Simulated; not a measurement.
# IrO6Ba2Sr, PBE: a self-consistent calculation at fixed positions

Program: an electronic-structure code (development build), plane waves with its own PAW datasets. The cell is strained, with displaced atoms. It was generated, and needn't be a real material.

## Input

Lengths are in Å, energies in eV and positions fractional. Keys for the starting density, mixing and convergence are left out.

```yaml
crystal:
  lattice:
    - [5.712565, 0.031381, 0.028457]
    - [2.842042, 5.129147, 0.011732]
    - [2.847123, 1.701253, 4.864192]
  atoms:
    - { symbol: Ir, position: [0.489469, 0.505171, 0.511995] }
    - { symbol: O, position: [0.717884, 0.702717, 0.288198] }
    - { symbol: O, position: [0.278655, 0.71678, 0.717211] }
    - { symbol: O, position: [0.717039, 0.275957, 0.724001] }
    - { symbol: O, position: [0.264536, 0.301492, 0.723941] }
    - { symbol: O, position: [0.290219, 0.731514, 0.279821] }
    - { symbol: O, position: [0.718989, 0.287151, 0.270506] }
    - { symbol: Ba, position: [0.247296, 0.249207, 0.248633] }
    - { symbol: Ba, position: [0.737007, 0.761778, 0.750678] }
    - { symbol: Sr, position: [0.007464, 0.999061, 0.994427] }
kpoints:
  mp_grid: { grid: [4, 4, 4], shift: [0.5, 0.5, 0.0] }
magnetization:
  spin_polarized: false
scf:
  occupations: { method: fermi_dirac }
  lower_state_search: "off"
hamiltonian:
  pseudopotentials: { kind: paw }
  xc: pbe
basis:
  ecutwfc: 420
```

## Result

- Free energy: -30786.2526 eV per cell, -3078.6253 eV per atom (its zero depends on the PAW datasets)
- Energy extrapolated to zero smearing: -30786.1341 eV per cell
- Valence electrons: 83
- k-points at the start of the run: 32
- Spin: not polarised

Electrons near each atom are the smooth valence density's integral over a sphere (radii in Å: Ir 1.40, O 0.95, Ba 1.40, Sr 1.40). The spheres may overlap, only waves up to 11 Å⁻¹ are summed, and the values aren't ionic charges.

| Atom | Electrons |
|---|---|
| Ir 1 | 18.60 |
| O 2 | 5.85 |
| O 3 | 5.88 |
| O 4 | 5.81 |
| O 5 | 5.86 |
| O 6 | 5.84 |
| O 7 | 5.73 |
| Ba 8 | 7.39 |
| Ba 9 | 7.38 |
| Sr 10 | 8.40 |

Long-wave Fourier components of the smooth valence density, as its integral over the cell times exp(-iG·r), in electrons:

| h k l | d, Å | Re | Im |
|---|---|---|---|
| 0 0 1 | 4.851 | -11.9 | 1.21 |
| 0 1 0 | 4.831 | -12.9 | 0.50 |
| 1 1 1 | 4.725 | -14.0 | 0.53 |
| 1 0 0 | 4.705 | -12.5 | -1.19 |
| 0 1 1 | 4.175 | 19.0 | -1.86 |
| 1 0 1 | 4.121 | 19.1 | 0.25 |
| 1 1 0 | 4.114 | 19.4 | -0.94 |
| 0 1 -1 | 2.970 | 13.5 | -0.52 |
| 1 1 2 | 2.942 | 13.1 | -1.19 |
| 1 2 1 | 2.931 | 13.6 | -1.63 |
| 1 0 -1 | 2.930 | 12.6 | 0.64 |
| 1 -1 0 | 2.924 | 12.6 | 1.65 |
| 2 1 1 | 2.856 | 12.8 | 0.92 |
| 0 1 2 | 2.525 | -2.67 | 2.19 |

This state isn't known to be the ground state.
